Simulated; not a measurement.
# Fe2Yb3Ga5Cl2, a composed functional: a self-consistent calculation at fixed positions

Program: an electronic-structure code (development build), plane waves with its own PAW datasets. The cell is a known structure type with other elements put in, at an estimated volume. It was generated, and needn't be a real material.

## Input

Lengths are in Å, energies in eV and positions fractional. Keys for the starting density, mixing and convergence are left out.

```yaml
crystal:
  lattice:
    - [0.0, 4.151676, 0.0]
    - [4.151676, 0.0, 0.0]
    - [2.075838, 2.075838, -12.486242]
  atoms:
    - { symbol: Fe, position: [0.42101, 0.42101, 0.15798] }
    - { symbol: Fe, position: [0.57899, 0.57899, 0.84202] }
    - { symbol: Yb, position: [0.0, 0.0, 0.0] }
    - { symbol: Ga, position: [0.5, 0.5, 0.0] }
    - { symbol: Cl, position: [0.29498, 0.29498, 0.41004] }
    - { symbol: Cl, position: [0.70502, 0.70502, 0.58996] }
    - { symbol: Ga, position: [0.0901, 0.5901, 0.8198] }
    - { symbol: Ga, position: [0.5901, 0.0901, 0.8198] }
    - { symbol: Ga, position: [0.9099, 0.4099, 0.1802] }
    - { symbol: Ga, position: [0.4099, 0.9099, 0.1802] }
    - { symbol: Yb, position: [0.15742, 0.15742, 0.68516] }
    - { symbol: Yb, position: [0.84258, 0.84258, 0.31484] }
kpoints:
  mp_grid: { grid: [5, 5, 2], shift: [0.0, 0.0, 0.0] }
magnetization:
  spin_polarized: false
scf:
  occupations: { method: fermi_dirac }
  lower_state_search: standard
hamiltonian:
  pseudopotentials: { kind: paw }
  xc: { exchange: r2scan, correlation: pbe }
basis:
  ecutwfc: 500
```

## Result

- Free energy: -71499.3387 eV per cell, -5958.2782 eV per atom (its zero depends on the PAW datasets)
- Energy extrapolated to zero smearing: -71499.2047 eV per cell
- Valence electrons: 183
- k-points at the start of the run: 18
- Spin: not polarised

Electrons near each atom are the smooth valence density's integral over a sphere (radii in Å: Fe 1.40, Yb 1.40, Ga 1.40, Cl 1.28). The spheres may overlap, only waves up to 11 Å⁻¹ are summed, and the values aren't ionic charges.

| Atom | Electrons |
|---|---|
| Fe 1 | 17.23 |
| Fe 2 | 17.23 |
| Yb 3 | 22.14 |
| Ga 4 | 13.33 |
| Cl 5 | 6.22 |
| Cl 6 | 6.22 |
| Ga 7 | 12.91 |
| Ga 8 | 12.91 |
| Ga 9 | 12.91 |
| Ga 10 | 12.91 |
| Yb 11 | 22.20 |
| Yb 12 | 22.20 |

Long-wave Fourier components of the smooth valence density, as its integral over the cell times exp(-iG·r), in electrons:

| h k l | d, Å | Re | Im |
|---|---|---|---|
| 0 0 1 | 12.486 | 44.8 | 0.00 |
| 0 0 2 | 6.243 | -33.2 | 0.00 |
| 0 0 3 | 4.162 | -0.56 | 0.00 |
| 0 1 0 | 4.096 | 3.26 | 0.00 |
| 0 1 1 | 4.096 | 3.26 | 0.00 |
| 1 0 0 | 4.096 | 3.26 | 0.00 |
| 1 0 1 | 4.096 | 3.26 | 0.00 |
| 0 1 2 | 3.715 | -23.1 | 0.00 |
| 0 1 -1 | 3.715 | -23.1 | 0.00 |
| 1 0 2 | 3.715 | -23.1 | 0.00 |
| 1 0 -1 | 3.715 | -23.1 | 0.00 |
| 0 1 3 | 3.193 | 26.6 | 0.00 |
| 0 1 -2 | 3.193 | 26.6 | 0.00 |
| 1 0 3 | 3.193 | 26.6 | 0.00 |

This state isn't known to be the ground state.
